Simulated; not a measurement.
# Zr2Te2Mo2, HSE06: a self-consistent calculation at fixed positions

Program: an electronic-structure code (development build), plane waves with its own PAW datasets. The cell is a known structure type with other elements put in, at an estimated volume. It was generated, and needn't be a real material.

## Input

Lengths are in Å, energies in eV and positions fractional. Keys for the starting density, mixing and convergence are left out.

```yaml
crystal:
  lattice:
    - [3.835603, 0.0, 0.0]
    - [0.0, 3.835603, 0.0]
    - [0.0, 0.0, 8.612581]
  atoms:
    - { symbol: Zr, position: [0.0, 0.5, 0.244] }
    - { symbol: Zr, position: [0.5, 0.0, 0.756] }
    - { symbol: Te, position: [0.0, 0.5, 0.623] }
    - { symbol: Te, position: [0.5, 0.0, 0.377] }
    - { symbol: Mo, position: [0.0, 0.0, 0.0] }
    - { symbol: Mo, position: [0.5, 0.5, 0.0] }
kpoints:
  mp_grid: { grid: [3, 3, 2], shift: [0, 0, 0] }
magnetization:
  spin_polarized: false
scf:
  occupations: { method: fermi_dirac }
hamiltonian:
  pseudopotentials: { kind: paw }
  xc: hse06
basis:
  ecutwfc: 420
```

## Result

The hybrid ran on the mesh above. Its free energy and density were then corrected to a 5×5×2 mesh, by adding the change that a PBE run showed between the two meshes.

- Free energy: -32257.0398 eV per cell, -5376.1733 eV per atom (its zero depends on the PAW datasets)
- Valence electrons: 84
- k-points at the start of the run: 6
- Spin: not polarised

Electrons near each atom are the smooth valence density's integral over a sphere (radii in Å: Zr 1.40, Te 1.40, Mo 1.40). The spheres may overlap, only waves up to 11 Å⁻¹ are summed, and the values aren't ionic charges.

| Atom | Electrons |
|---|---|
| Zr 1 | 10.14 |
| Zr 2 | 10.14 |
| Te 3 | 14.24 |
| Te 4 | 14.24 |
| Mo 5 | 12.81 |
| Mo 6 | 12.81 |

Long-wave Fourier components of the smooth valence density, as its integral over the cell times exp(-iG·r), in electrons:

| h k l | d, Å | Re | Im |
|---|---|---|---|
| 0 0 1 | 8.613 | 5.50 | 0.00 |
| 0 0 2 | 4.306 | 4.85 | 0.00 |
| 0 1 1 | 3.504 | 0.00 | -0.97 |
| 0 1 -1 | 3.504 | 0.00 | 0.97 |
| 1 0 1 | 3.504 | 0.00 | 0.97 |
| 1 0 -1 | 3.504 | 0.00 | -0.97 |
| 0 0 3 | 2.871 | 25.6 | 0.00 |
| 0 1 2 | 2.864 | 0.00 | 19.0 |
| 0 1 -2 | 2.864 | 0.00 | -19.0 |
| 1 0 2 | 2.864 | 0.00 | -19.0 |
| 1 0 -2 | 2.864 | 0.00 | 19.0 |
| 1 1 0 | 2.712 | -13.7 | 0.00 |
| 1 -1 0 | 2.712 | -13.7 | 0.00 |
| 1 1 1 | 2.587 | 24.2 | 0.00 |

This state isn't known to be the ground state.
